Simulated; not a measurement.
# Fe4Ti4O12, PBE +U: a self-consistent calculation at fixed positions

Program: an electronic-structure code (development build), plane waves with its own PAW datasets. The cell matches entry 9000911 of the Crystallography Open Database, at 1.047 times its volume per atom.

## Input

Lengths are in Å, energies in eV and positions fractional. Keys for the starting density, mixing and convergence are left out.

```yaml
crystal:
  lattice:
    - [0.0, 2.98342615, 9.54055021]
    - [-2.58372089, -1.49171308, 9.54055021]
    - [2.58372089, -1.49171308, 9.54055021]
  atoms:
    - { symbol: Fe, position: [0.17771, 0.17771, 0.17771], spin: -4.0 }
    - { symbol: Fe, position: [0.67771, 0.67771, 0.67771], spin: 4.0 }
    - { symbol: Fe, position: [0.32229, 0.32229, 0.32229], spin: -4.0 }
    - { symbol: Fe, position: [0.82229, 0.82229, 0.82229], spin: 4.0 }
    - { symbol: Ti, position: [0.073225, 0.073225, 0.073225], spin: 1.0 }
    - { symbol: Ti, position: [0.573225, 0.573225, 0.573225], spin: -1.0 }
    - { symbol: Ti, position: [0.426775, 0.426775, 0.426775], spin: 1.0 }
    - { symbol: Ti, position: [0.926775, 0.926775, 0.926775], spin: -1.0 }
    - { symbol: O, position: [0.145875, 0.804975, 0.416425] }
    - { symbol: O, position: [0.645875, 0.304975, 0.916425] }
    - { symbol: O, position: [0.416425, 0.145875, 0.804975] }
    - { symbol: O, position: [0.916425, 0.645875, 0.304975] }
    - { symbol: O, position: [0.304975, 0.916425, 0.645875] }
    - { symbol: O, position: [0.804975, 0.416425, 0.145875] }
    - { symbol: O, position: [0.354125, 0.695025, 0.083575] }
    - { symbol: O, position: [0.854125, 0.195025, 0.583575] }
    - { symbol: O, position: [0.083575, 0.354125, 0.695025] }
    - { symbol: O, position: [0.583575, 0.854125, 0.195025] }
    - { symbol: O, position: [0.195025, 0.583575, 0.854125] }
    - { symbol: O, position: [0.695025, 0.083575, 0.354125] }
kpoints:
  mp_grid: { grid: [4, 4, 4], shift: [0.5, 0.5, 0.5] }
magnetization:
  spin_polarized: true
scf:
  occupations: { method: fermi_dirac }
hamiltonian:
  pseudopotentials: { kind: paw }
  xc: pbe
  hubbard:
    projectors: all-electron-ortho-atomic
    sites:
      - { species: Fe, l: d, u_eff: 4.73 }
      - { species: Ti, l: d, u_eff: 5.53 }
basis:
  ecutwfc: 420
```

## Result

- Free energy: -34721.0790 eV per cell, -1736.0540 eV per atom (its zero depends on the PAW datasets)
- Energy extrapolated to zero smearing: -34721.0790 eV per cell
- Valence electrons: 184
- k-points at the start of the run: 32 (the crystal's symmetry wasn't imposed)
- Spin: collinear
- Total spin moment of the cell: about 0.0 μB

Electrons near each atom are the smooth valence density's integral over a sphere (radii in Å: Fe 1.40, Ti 1.40, O 0.95). The spheres may overlap, only waves up to 11 Å⁻¹ are summed, and the values aren't ionic charges. The spin moments are the program's own, from other spheres that don't overlap.

| Atom | Electrons | Spin moment, μB |
|---|---|---|
| Fe 1 | 15.25 | -3.44 |
| Fe 2 | 15.25 | 3.44 |
| Fe 3 | 15.25 | -3.44 |
| Fe 4 | 15.25 | 3.44 |
| Ti 5 | 11.68 | 0.01 |
| Ti 6 | 11.68 | -0.01 |
| Ti 7 | 11.68 | 0.01 |
| Ti 8 | 11.68 | -0.01 |
| O 9 | 5.76 | 0.00 |
| O 10 | 5.76 | 0.00 |
| O 11 | 5.76 | 0.00 |
| O 12 | 5.76 | 0.00 |
| O 13 | 5.75 | 0.00 |
| O 14 | 5.75 | 0.00 |
| O 15 | 5.76 | 0.00 |
| O 16 | 5.76 | 0.00 |
| O 17 | 5.76 | 0.00 |
| O 18 | 5.76 | 0.00 |
| O 19 | 5.75 | 0.00 |
| O 20 | 5.75 | 0.00 |

Long-wave Fourier components of the smooth valence density, as its integral over the cell times exp(-iG·r), in electrons:

| h k l | d, Å | Re | Im |
|---|---|---|---|
| 2 2 2 | 4.770 | 8.89 | 0.00 |
| 0 1 1 | 4.271 | -6.51 | 0.00 |
| 1 0 1 | 4.271 | -6.57 | 0.00 |
| 1 1 0 | 4.271 | -6.52 | 0.00 |
| 2 1 1 | 3.794 | -27.5 | 0.00 |
| 1 2 1 | 3.794 | -27.4 | 0.00 |
| 1 1 2 | 3.794 | -27.5 | 0.00 |
| 2 3 3 | 2.795 | -56.5 | 0.00 |
| 3 3 2 | 2.795 | -56.3 | 0.00 |
| 3 2 3 | 2.795 | -56.7 | 0.00 |
| 1 0 -1 | 2.584 | 42.8 | 0.00 |
| 1 -1 0 | 2.584 | 42.8 | 0.00 |
| 0 1 -1 | 2.584 | 43.0 | 0.00 |
| 4 3 3 | 2.411 | 1.83 | 0.00 |

This state isn't known to be the ground state.
